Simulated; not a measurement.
# Pb2AlF5, a composed functional: a self-consistent calculation at fixed positions

Program: an electronic-structure code (development build), plane waves with its own PAW datasets. The cell is a known structure type with other elements put in, at an estimated volume. It was generated, and needn't be a real material.

## Input

Lengths are in Å, energies in eV and positions fractional. Keys for the starting density, mixing and convergence are left out.

```yaml
crystal:
  lattice:
    - [5.841802, 0.0, 0.0]
    - [0.0, 5.841802, 0.0]
    - [0.0, 0.0, 3.622603]
  atoms:
    - { symbol: Pb, position: [0.0, 0.5, 0.5] }
    - { symbol: Pb, position: [0.5, 0.0, 0.5] }
    - { symbol: Al, position: [0.0, 0.0, 0.0] }
    - { symbol: F, position: [0.0, 0.0, 0.5] }
    - { symbol: F, position: [0.219, 0.219, 0.0] }
    - { symbol: F, position: [0.781, 0.219, 0.0] }
    - { symbol: F, position: [0.781, 0.781, 0.0] }
    - { symbol: F, position: [0.219, 0.781, 0.0] }
kpoints:
  mp_grid: { grid: [2, 2, 3], shift: [0, 0, 0] }
magnetization:
  spin_polarized: false
scf:
  occupations: { method: fermi_dirac, width: 0.0126 }
hamiltonian:
  pseudopotentials: { kind: paw }
  xc:
    exchange: pbe
    correlation: pbe
    exx: { coeff: 0.463, omega: 0.227 }
basis:
  ecutwfc: 420
```

## Result

The hybrid ran on the mesh above. Its free energy and density were then corrected to a 3×3×5 mesh, by adding the change that a PBE run showed between the two meshes.

- Free energy: -28408.0170 eV per cell, -3551.0021 eV per atom (its zero depends on the PAW datasets)
- Valence electrons: 66
- k-points at the start of the run: 6
- Spin: not polarised

Electrons near each atom are the smooth valence density's integral over a sphere (radii in Å: Pb 1.40, Al 1.40, F 0.96). The spheres may overlap, only waves up to 11 Å⁻¹ are summed, and the values aren't ionic charges.

| Atom | Electrons |
|---|---|
| Pb 1 | 11.78 |
| Pb 2 | 11.78 |
| Al 3 | 4.72 |
| F 4 | 6.90 |
| F 5 | 6.81 |
| F 6 | 6.81 |
| F 7 | 6.81 |
| F 8 | 6.81 |

Long-wave Fourier components of the smooth valence density, as its integral over the cell times exp(-iG·r), in electrons:

| h k l | d, Å | Re | Im |
|---|---|---|---|
| 0 1 0 | 5.842 | 13.3 | 0.00 |
| 1 0 0 | 5.842 | 13.3 | 0.00 |
| 1 1 0 | 4.131 | -10.9 | 0.00 |
| 1 -1 0 | 4.131 | -10.9 | 0.00 |
| 0 0 1 | 3.623 | 1.03 | 0.00 |
| 0 1 1 | 3.079 | -0.68 | 0.00 |
| 0 1 -1 | 3.079 | -0.68 | 0.00 |
| 1 0 1 | 3.079 | -0.68 | 0.00 |
| 1 0 -1 | 3.079 | -0.68 | 0.00 |
| 0 2 0 | 2.921 | 0.09 | 0.00 |
| 2 0 0 | 2.921 | 0.09 | 0.00 |
| 1 1 1 | 2.724 | 9.36 | 0.00 |
| 1 1 -1 | 2.724 | 9.36 | 0.00 |
| 1 -1 1 | 2.724 | 9.36 | 0.00 |

This state isn't known to be the ground state.
